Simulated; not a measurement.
# Mn2Cr4Se8, PBE: a self-consistent calculation at fixed positions

Program: an electronic-structure code (development build), plane waves with its own PAW datasets. The cell is a known structure type with other elements put in, then strained and with its atoms displaced. It was generated, and needn't be a real material.

## Input

Lengths are in Å, energies in eV and positions fractional. Keys for the starting density, mixing and convergence are left out.

```yaml
crystal:
  lattice:
    - [-0.111364, 5.006578, 5.147467]
    - [5.023502, -0.200648, 5.236751]
    - [4.998257, 5.070616, -0.175403]
  atoms:
    - { symbol: Mn, position: [0.017383, 0.986727, 0.978445] }
    - { symbol: Mn, position: [0.267405, 0.26196, 0.276676] }
    - { symbol: Cr, position: [0.613491, 0.629132, 0.616075] }
    - { symbol: Cr, position: [0.128952, 0.633991, 0.625432] }
    - { symbol: Cr, position: [0.621294, 0.602731, 0.122341] }
    - { symbol: Cr, position: [0.610331, 0.125473, 0.633835] }
    - { symbol: Se, position: [0.391355, 0.369269, 0.394134] }
    - { symbol: Se, position: [0.417681, 0.850765, 0.877751] }
    - { symbol: Se, position: [0.387636, 0.389926, 0.828863] }
    - { symbol: Se, position: [0.842766, 0.41305, 0.88992] }
    - { symbol: Se, position: [0.852707, 0.331652, 0.433451] }
    - { symbol: Se, position: [0.854472, 0.83463, 0.850702] }
    - { symbol: Se, position: [0.361061, 0.842253, 0.384419] }
    - { symbol: Se, position: [0.887249, 0.825122, 0.425368] }
kpoints:
  mp_grid: { grid: [3, 3, 3], shift: [0.0, 0.5, 0.0] }
magnetization:
  spin_polarized: false
scf:
  occupations: { method: fermi_dirac }
  lower_state_search: "off"
hamiltonian:
  pseudopotentials: { kind: paw }
  xc: pbe
basis:
  ecutwfc: 420
```

## Result

- Free energy: -65057.6017 eV per cell, -4646.9716 eV per atom (its zero depends on the PAW datasets)
- Energy extrapolated to zero smearing: -65057.0828 eV per cell
- Valence electrons: 214
- k-points at the start of the run: 14
- Spin: not polarised

Electrons near each atom are the smooth valence density's integral over a sphere (radii in Å: Mn 1.40, Cr 1.40, Se 1.40). The spheres may overlap, only waves up to 11 Å⁻¹ are summed, and the values aren't ionic charges.

| Atom | Electrons |
|---|---|
| Mn 1 | 14.19 |
| Mn 2 | 14.71 |
| Cr 3 | 13.47 |
| Cr 4 | 13.93 |
| Cr 5 | 13.78 |
| Cr 6 | 13.70 |
| Se 7 | 15.62 |
| Se 8 | 15.29 |
| Se 9 | 15.24 |
| Se 10 | 15.27 |
| Se 11 | 15.13 |
| Se 12 | 15.33 |
| Se 13 | 15.16 |
| Se 14 | 15.17 |

Long-wave Fourier components of the smooth valence density, as its integral over the cell times exp(-iG·r), in electrons:

| h k l | d, Å | Re | Im |
|---|---|---|---|
| 0 1 0 | 6.076 | -15.6 | 13.8 |
| 0 0 1 | 6.033 | -17.6 | 18.9 |
| 1 0 0 | 5.943 | -15.0 | 8.47 |
| 1 1 1 | 5.771 | -12.2 | -19.3 |
| 1 1 0 | 5.274 | 4.97 | 2.40 |
| 1 0 1 | 5.133 | -9.78 | 5.27 |
| 0 1 1 | 5.065 | -6.14 | 5.59 |
| 0 1 -1 | 3.776 | 24.2 | 5.72 |
| 1 0 -1 | 3.686 | 25.0 | 3.68 |
| 1 -1 0 | 3.655 | 23.9 | -9.03 |
| 1 2 1 | 3.621 | 25.8 | -2.38 |
| 2 1 1 | 3.588 | 24.9 | -0.68 |
| 1 1 2 | 3.557 | 25.1 | -18.1 |
| 1 1 -1 | 3.214 | 20.8 | -25.1 |

This state isn't known to be the ground state.
